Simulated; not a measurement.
# Dy2Ge4Si2Li, r2SCAN: a self-consistent calculation at fixed positions

Program: an electronic-structure code (development build), plane waves with its own PAW datasets. The cell is a known structure type with other elements put in, at an estimated volume. It was generated, and needn't be a real material.

## Input

Lengths are in Å, energies in eV and positions fractional. Keys for the starting density, mixing and convergence are left out.

```yaml
crystal:
  lattice:
    - [4.0133328, 0.0, 0.0]
    - [2.00666591, -10.19614091, 0.0]
    - [0.0, 0.0, -4.23034753]
  atoms:
    - { symbol: Dy, position: [0.16537, 0.66926, 0.0], spin: 5.0 }
    - { symbol: Dy, position: [0.83463, 0.33074, 0.0], spin: -5.0 }
    - { symbol: Ge, position: [0.05651, 0.88698, 0.5] }
    - { symbol: Ge, position: [0.94349, 0.11302, 0.5] }
    - { symbol: Ge, position: [0.4433, 0.1134, 0.0] }
    - { symbol: Ge, position: [0.5567, 0.8866, 0.0] }
    - { symbol: Si, position: [0.28647, 0.42706, 0.5] }
    - { symbol: Si, position: [0.71353, 0.57294, 0.5] }
    - { symbol: Li, position: [0.0, 0.0, 0.0] }
kpoints:
  mp_grid: { grid: [5, 2, 4], shift: [0.5, 0.5, 0.5] }
magnetization:
  spin_polarized: true
scf:
  occupations: { method: cold, width: 0.206 }
hamiltonian:
  pseudopotentials: { kind: paw }
  xc: r2scan
basis:
  ecutwfc: 500
```

## Result

- Free energy: -39933.6799 eV per cell, -4437.0755 eV per atom (its zero depends on the PAW datasets)
- Energy extrapolated to zero smearing: -39933.6746 eV per cell
- Valence electrons: 107
- k-points at the start of the run: 20 (the crystal's symmetry wasn't imposed)
- Spin: collinear
- Total spin moment of the cell: about 0.0 μB

Electrons near each atom are the smooth valence density's integral over a sphere (radii in Å: Dy 1.40, Ge 1.40, Si 1.40, Li 1.40). The spheres may overlap, only waves up to 11 Å⁻¹ are summed, and the values aren't ionic charges. The spin moments are the program's own, from other spheres that don't overlap.

| Atom | Electrons | Spin moment, μB |
|---|---|---|
| Dy 1 | 17.74 | 4.83 |
| Dy 2 | 17.74 | -4.84 |
| Ge 3 | 13.04 | 0.00 |
| Ge 4 | 13.04 | 0.00 |
| Ge 5 | 13.10 | 0.01 |
| Ge 6 | 13.10 | -0.01 |
| Si 7 | 3.32 | -0.01 |
| Si 8 | 3.32 | 0.01 |
| Li 9 | 3.92 | 0.00 |

Long-wave Fourier components of the smooth valence density, as its integral over the cell times exp(-iG·r), in electrons:

| h k l | d, Å | Re | Im |
|---|---|---|---|
| 0 1 0 | 10.196 | 18.7 | 0.00 |
| 0 2 0 | 5.098 | -4.75 | 0.00 |
| 0 0 1 | 4.230 | 28.7 | 0.00 |
| 1 0 0 | 3.938 | 16.3 | 0.00 |
| 1 1 0 | 3.938 | 16.3 | 0.00 |
| 0 1 1 | 3.907 | -8.71 | 0.00 |
| 0 1 -1 | 3.907 | -8.71 | 0.00 |
| 1 -1 0 | 3.456 | -23.3 | 0.00 |
| 1 2 0 | 3.456 | -23.3 | 0.00 |
| 0 3 0 | 3.399 | 6.48 | 0.00 |
| 0 2 1 | 3.256 | -13.7 | 0.00 |
| 0 2 -1 | 3.256 | -13.7 | 0.00 |
| 1 0 1 | 2.882 | -20.8 | 0.00 |
| 1 0 -1 | 2.882 | -20.8 | 0.00 |

This state isn't known to be the ground state. An open f shell has many self-consistent states, and a run often ends in a higher one.
